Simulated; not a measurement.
# Hg3Ge2S8Rb2, a composed functional: a self-consistent calculation at fixed positions

Program: an electronic-structure code (development build), plane waves with its own PAW datasets. The cell is a known structure type with other elements put in, then strained and with its atoms displaced. It was generated, and needn't be a real material.

## Input

Lengths are in Å, energies in eV and positions fractional. Keys for the starting density, mixing and convergence are left out.

```yaml
crystal:
  lattice:
    - [4.913321, 4.281398, 6.5e-05]
    - [4.913475, -4.281575, -0.00056]
    - [0.800637, -0.000734, -9.866257]
  atoms:
    - { symbol: Hg, position: [0.655744, 0.363898, 0.504724] }
    - { symbol: Hg, position: [0.168212, 0.826935, 0.495402] }
    - { symbol: Hg, position: [0.469598, 0.534129, 0.999205] }
    - { symbol: Ge, position: [0.094499, 0.434558, 0.257472] }
    - { symbol: Ge, position: [0.552008, 0.909757, 0.730678] }
    - { symbol: S, position: [0.227319, 0.281749, 0.465656] }
    - { symbol: S, position: [0.739312, 0.762862, 0.54023] }
    - { symbol: S, position: [0.256243, 0.271254, 0.076239] }
    - { symbol: S, position: [0.729141, 0.761418, 0.94019] }
    - { symbol: S, position: [0.769096, 0.394604, 0.259835] }
    - { symbol: S, position: [0.600414, 0.244931, 0.734093] }
    - { symbol: S, position: [0.151697, 0.763799, 0.238358] }
    - { symbol: S, position: [0.233869, 0.844079, 0.759027] }
    - { symbol: Rb, position: [0.648219, 0.945523, 0.229165] }
    - { symbol: Rb, position: [0.048757, 0.40835, 0.764295] }
kpoints:
  mp_grid: { grid: [3, 3, 2], shift: [0.0, 0.0, 0.5] }
magnetization:
  spin_polarized: false
scf:
  occupations: { method: fermi_dirac, width: 0.023 }
  lower_state_search: "off"
hamiltonian:
  pseudopotentials: { kind: paw }
  xc: { exchange: pbe, correlation: lyp }
basis:
  ecutwfc: 420
```

## Result

- Free energy: -63753.4152 eV per cell, -4250.2277 eV per atom (its zero depends on the PAW datasets)
- Energy extrapolated to zero smearing: -63753.4152 eV per cell
- Valence electrons: 154
- k-points at the start of the run: 9
- Spin: not polarised

Electrons near each atom are the smooth valence density's integral over a sphere (radii in Å: Hg 1.40, Ge 1.40, S 1.32, Rb 1.40). The spheres may overlap, only waves up to 11 Å⁻¹ are summed, and the values aren't ionic charges.

| Atom | Electrons |
|---|---|
| Hg 1 | 18.59 |
| Hg 2 | 18.42 |
| Hg 3 | 18.58 |
| Ge 4 | 13.26 |
| Ge 5 | 13.09 |
| S 6 | 5.20 |
| S 7 | 5.24 |
| S 8 | 5.32 |
| S 9 | 5.24 |
| S 10 | 5.40 |
| S 11 | 5.38 |
| S 12 | 5.29 |
| S 13 | 5.30 |
| Rb 14 | 7.46 |
| Rb 15 | 7.49 |

Long-wave Fourier components of the smooth valence density, as its integral over the cell times exp(-iG·r), in electrons:

| h k l | d, Å | Re | Im |
|---|---|---|---|
| 0 0 1 | 9.866 | -20.3 | -0.29 |
| 0 1 0 | 6.447 | -22.4 | 7.46 |
| 1 0 0 | 6.447 | -18.0 | -4.58 |
| 0 1 1 | 5.534 | -21.1 | 17.6 |
| 1 0 1 | 5.533 | -22.5 | -21.5 |
| 1 0 -1 | 5.270 | -7.70 | 15.2 |
| 0 1 -1 | 5.269 | -4.98 | -12.9 |
| 0 0 2 | 4.933 | 9.84 | -3.46 |
| 1 1 0 | 4.897 | 9.43 | 0.13 |
| 1 1 1 | 4.535 | -6.98 | 1.62 |
| 1 -1 0 | 4.282 | -12.4 | -1.50 |
| 1 1 -1 | 4.252 | -21.1 | 1.61 |
| 0 1 2 | 4.023 | -18.2 | 0.08 |
| 1 0 2 | 4.022 | -14.8 | 4.32 |

This state isn't known to be the ground state.
